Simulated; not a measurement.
# Au8In4Rb2, a composed functional: a self-consistent calculation at fixed positions

Program: an electronic-structure code (development build), plane waves with its own PAW datasets. The cell is a known structure type with other elements put in, at an estimated volume, with no exact symmetry. It was generated, and needn't be a real material.

## Input

Lengths are in Å, energies in eV and positions fractional. Keys for the starting density, mixing and convergence are left out.

```yaml
crystal:
  lattice:
    - [-4.48124055, 4.46629525, 4.16181987]
    - [4.44200284, -4.45390799, 4.10669344]
    - [4.46885824, 4.44152568, -4.14859313]
  atoms:
    - { symbol: Au, position: [0.999051, 0.548414, 0.8422] }
    - { symbol: Au, position: [0.416711, 0.610148, 0.478045] }
    - { symbol: Au, position: [0.660394, 0.164916, 0.198197] }
    - { symbol: Au, position: [0.232012, 0.025779, 0.518641] }
    - { symbol: Au, position: [0.508754, 0.290548, 0.527705] }
    - { symbol: Au, position: [0.048106, 0.500313, 0.230806] }
    - { symbol: Au, position: [0.790728, 0.966025, 0.464549] }
    - { symbol: Au, position: [0.263543, 0.785317, 0.800507] }
    - { symbol: In, position: [0.687812, 0.126968, 0.759372] }
    - { symbol: In, position: [0.14701, 0.35299, 0.448603] }
    - { symbol: In, position: [0.307851, 0.841288, 0.233044] }
    - { symbol: In, position: [0.867951, 0.644193, 0.509274] }
    - { symbol: Rb, position: [0.282187, 0.25847, 0.993462] }
    - { symbol: Rb, position: [0.699653, 0.745169, 0.980585] }
kpoints:
  mp_grid: { grid: [3, 3, 3], shift: [0.5, 0.5, 0.0] }
magnetization:
  spin_polarized: false
scf:
  occupations: { method: fermi_dirac, width: 0.0333 }
  lower_state_search: "off"
hamiltonian:
  pseudopotentials: { kind: paw }
  xc: { exchange: pbe, correlation: vwn5 }
basis:
  ecutwfc: 420
```

## Result

- Free energy: -135174.7591 eV per cell, -9655.3399 eV per atom (its zero depends on the PAW datasets)
- Energy extrapolated to zero smearing: -135174.7539 eV per cell
- Valence electrons: 222
- k-points at the start of the run: 14
- Spin: not polarised

Electrons near each atom are the smooth valence density's integral over a sphere (radii in Å: Au 1.40, In 1.40, Rb 1.40). The spheres may overlap, only waves up to 11 Å⁻¹ are summed, and the values aren't ionic charges.

| Atom | Electrons |
|---|---|
| Au 1 | 18.21 |
| Au 2 | 18.47 |
| Au 3 | 17.84 |
| Au 4 | 18.29 |
| Au 5 | 18.30 |
| Au 6 | 18.24 |
| Au 7 | 17.86 |
| Au 8 | 18.16 |
| In 9 | 11.50 |
| In 10 | 12.40 |
| In 11 | 11.73 |
| In 12 | 11.52 |
| Rb 13 | 7.51 |
| Rb 14 | 7.52 |

Long-wave Fourier components of the smooth valence density, as its integral over the cell times exp(-iG·r), in electrons:

| h k l | d, Å | Re | Im |
|---|---|---|---|
| 1 -1 0 | 6.308 | -46.9 | -2.32 |
| 0 0 1 | 6.291 | -50.3 | -5.41 |
| 1 0 -1 | 6.090 | 10.4 | 5.01 |
| 1 0 0 | 6.069 | -0.39 | -16.2 |
| 0 1 -1 | 6.051 | 6.03 | 6.52 |
| 0 1 0 | 6.032 | -5.03 | 3.54 |
| 1 -1 -1 | 4.455 | -49.0 | -1.23 |
| 1 -1 1 | 4.454 | -15.5 | 2.37 |
| 1 1 -1 | 4.134 | -16.6 | -14.3 |
| 2 -1 -1 | 3.607 | -7.98 | 8.36 |
| 2 -1 0 | 3.602 | -27.3 | 7.37 |
| 1 0 -2 | 3.596 | -25.5 | -18.7 |
| 0 1 -2 | 3.588 | 22.1 | 6.58 |
| 1 0 1 | 3.584 | 16.1 | 6.29 |

This state isn't known to be the ground state.
